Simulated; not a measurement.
# Sr4Mn2O6Br2, a composed functional: a self-consistent calculation at fixed positions

Program: an electronic-structure code (development build), plane waves with its own PAW datasets. The cell is a known structure type with other elements put in, at an estimated volume. It was generated, and needn't be a real material.

## Input

Lengths are in Å, energies in eV and positions fractional. Keys for the starting density, mixing and convergence are left out.

```yaml
crystal:
  lattice:
    - [3.961162, 0.0, 0.0]
    - [0.0, 3.961162, 0.0]
    - [0.0, 0.0, 15.217899]
  atoms:
    - { symbol: Sr, position: [0.25, 0.25, 0.0913] }
    - { symbol: Sr, position: [0.75, 0.75, 0.9087] }
    - { symbol: Sr, position: [0.25, 0.25, 0.344] }
    - { symbol: Sr, position: [0.75, 0.75, 0.656] }
    - { symbol: Mn, position: [0.75, 0.75, 0.2126] }
    - { symbol: Mn, position: [0.25, 0.25, 0.7874] }
    - { symbol: O, position: [0.75, 0.25, 0.2311] }
    - { symbol: O, position: [0.25, 0.75, 0.2311] }
    - { symbol: O, position: [0.25, 0.75, 0.7689] }
    - { symbol: O, position: [0.75, 0.25, 0.7689] }
    - { symbol: O, position: [0.75, 0.75, 0.0759] }
    - { symbol: O, position: [0.25, 0.25, 0.9241] }
    - { symbol: Br, position: [0.75, 0.75, 0.42521] }
    - { symbol: Br, position: [0.25, 0.25, 0.57479] }
kpoints:
  mp_grid: { grid: [5, 5, 2], shift: [0.5, 0.5, 0.5] }
magnetization:
  spin_polarized: false
scf:
  occupations: { method: fermi_dirac, width: 0.0115 }
  lower_state_search: "off"
hamiltonian:
  pseudopotentials: { kind: paw }
  xc: { exchange: { rpbe: 0.61, b88: 0.39 }, correlation: pbesol }
basis:
  ecutwfc: 420
```

## Result

- Free energy: -31092.1892 eV per cell, -2220.8707 eV per atom (its zero depends on the PAW datasets)
- Energy extrapolated to zero smearing: -31092.1883 eV per cell
- Valence electrons: 120
- k-points at the start of the run: 6
- Spin: not polarised

Electrons near each atom are the smooth valence density's integral over a sphere (radii in Å: Sr 1.40, Mn 1.40, O 0.95, Br 1.40). The spheres may overlap, only waves up to 11 Å⁻¹ are summed, and the values aren't ionic charges.

| Atom | Electrons |
|---|---|
| Sr 1 | 8.00 |
| Sr 2 | 8.00 |
| Sr 3 | 8.08 |
| Sr 4 | 8.08 |
| Mn 5 | 14.84 |
| Mn 6 | 14.84 |
| O 7 | 5.64 |
| O 8 | 5.64 |
| O 9 | 5.64 |
| O 10 | 5.64 |
| O 11 | 5.57 |
| O 12 | 5.57 |
| Br 13 | 6.20 |
| Br 14 | 6.20 |

Long-wave Fourier components of the smooth valence density, as its integral over the cell times exp(-iG·r), in electrons:

| h k l | d, Å | Re | Im |
|---|---|---|---|
| 0 0 1 | 15.218 | 13.7 | 0.00 |
| 0 0 2 | 7.609 | -33.0 | 0.00 |
| 0 0 3 | 5.073 | -12.5 | 0.00 |
| 0 1 1 | 3.833 | 14.8 | 0.00 |
| 0 1 -1 | 3.833 | -14.8 | 0.00 |
| 1 0 1 | 3.833 | 14.8 | 0.00 |
| 1 0 -1 | 3.833 | -14.8 | 0.00 |
| 0 0 4 | 3.804 | 9.74 | 0.00 |
| 0 1 2 | 3.514 | 12.4 | 0.00 |
| 0 1 -2 | 3.514 | -12.4 | 0.00 |
| 1 0 2 | 3.514 | 12.4 | 0.00 |
| 1 0 -2 | 3.514 | -12.4 | 0.00 |
| 0 1 3 | 3.122 | -12.1 | 0.00 |
| 0 1 -3 | 3.122 | 12.1 | 0.00 |

This state isn't known to be the ground state.
